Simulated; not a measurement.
# Sb2Be2Na2, a composed functional: a self-consistent calculation at fixed positions

Program: an electronic-structure code (development build), plane waves with its own PAW datasets. The cell is strained, with displaced atoms. It was generated, and needn't be a real material.

## Input

Lengths are in Å, energies in eV and positions fractional. Keys for the starting density, mixing and convergence are left out.

```yaml
crystal:
  lattice:
    - [4.089788, 0.133905, 0.021467]
    - [-1.928929, 3.489387, 0.054012]
    - [0.048279, 0.16814, 9.145991]
  atoms:
    - { symbol: Sb, position: [0.342208, 0.656532, 0.257085] }
    - { symbol: Sb, position: [0.697579, 0.359905, 0.734342] }
    - { symbol: Be, position: [0.323512, 0.634899, 0.741571] }
    - { symbol: Be, position: [0.665442, 0.356849, 0.235568] }
    - { symbol: Na, position: [0.028735, 0.049621, 0.015099] }
    - { symbol: Na, position: [0.010815, 0.009213, 0.491835] }
kpoints:
  mp_grid: { grid: [5, 5, 2], shift: [0.5, 0.5, 0.0] }
magnetization:
  spin_polarized: false
scf:
  occupations: { method: fermi_dirac }
  lower_state_search: "off"
hamiltonian:
  pseudopotentials: { kind: paw }
  xc: { exchange: r2scan, correlation: pbe }
basis:
  ecutwfc: 500
```

## Result

- Free energy: -16162.9823 eV per cell, -2693.8304 eV per atom (its zero depends on the PAW datasets)
- Energy extrapolated to zero smearing: -16162.9814 eV per cell
- Valence electrons: 52
- k-points at the start of the run: 26
- Spin: not polarised

Electrons near each atom are the smooth valence density's integral over a sphere (radii in Å: Sb 1.40, Be 1.31, Na 1.40). The spheres may overlap, only waves up to 11 Å⁻¹ are summed, and the values aren't ionic charges.

| Atom | Electrons |
|---|---|
| Sb 1 | 13.40 |
| Sb 2 | 13.37 |
| Be 3 | 1.94 |
| Be 4 | 1.97 |
| Na 5 | 8.22 |
| Na 6 | 8.26 |

Long-wave Fourier components of the smooth valence density, as the integral over the cell of the density times exp(-iG·r), in electrons:

| h k l | d, Å | Re | Im |
|---|---|---|---|
| 0 0 1 | 9.141 | -1.98 | -1.26 |
| 0 0 2 | 4.571 | -10.5 | -2.26 |
| 1 0 0 | 3.643 | 4.26 | -0.65 |
| 0 1 0 | 3.549 | 0.64 | -1.98 |
| 1 -1 0 | 3.444 | 4.30 | 1.52 |
| 1 0 1 | 3.415 | -16.1 | 0.03 |
| 1 0 -1 | 3.354 | 16.7 | -2.48 |
| 0 1 1 | 3.349 | 14.8 | -3.20 |
| 0 1 -1 | 3.269 | -13.6 | 0.35 |
| 1 -1 -1 | 3.233 | -15.1 | 3.53 |
| 1 -1 1 | 3.212 | 16.2 | -0.94 |
| 0 0 3 | 3.047 | 3.55 | -2.59 |
| 1 0 2 | 2.886 | 22.8 | -2.74 |
| 0 1 2 | 2.853 | 20.9 | -2.73 |

This state isn't known to be the ground state.
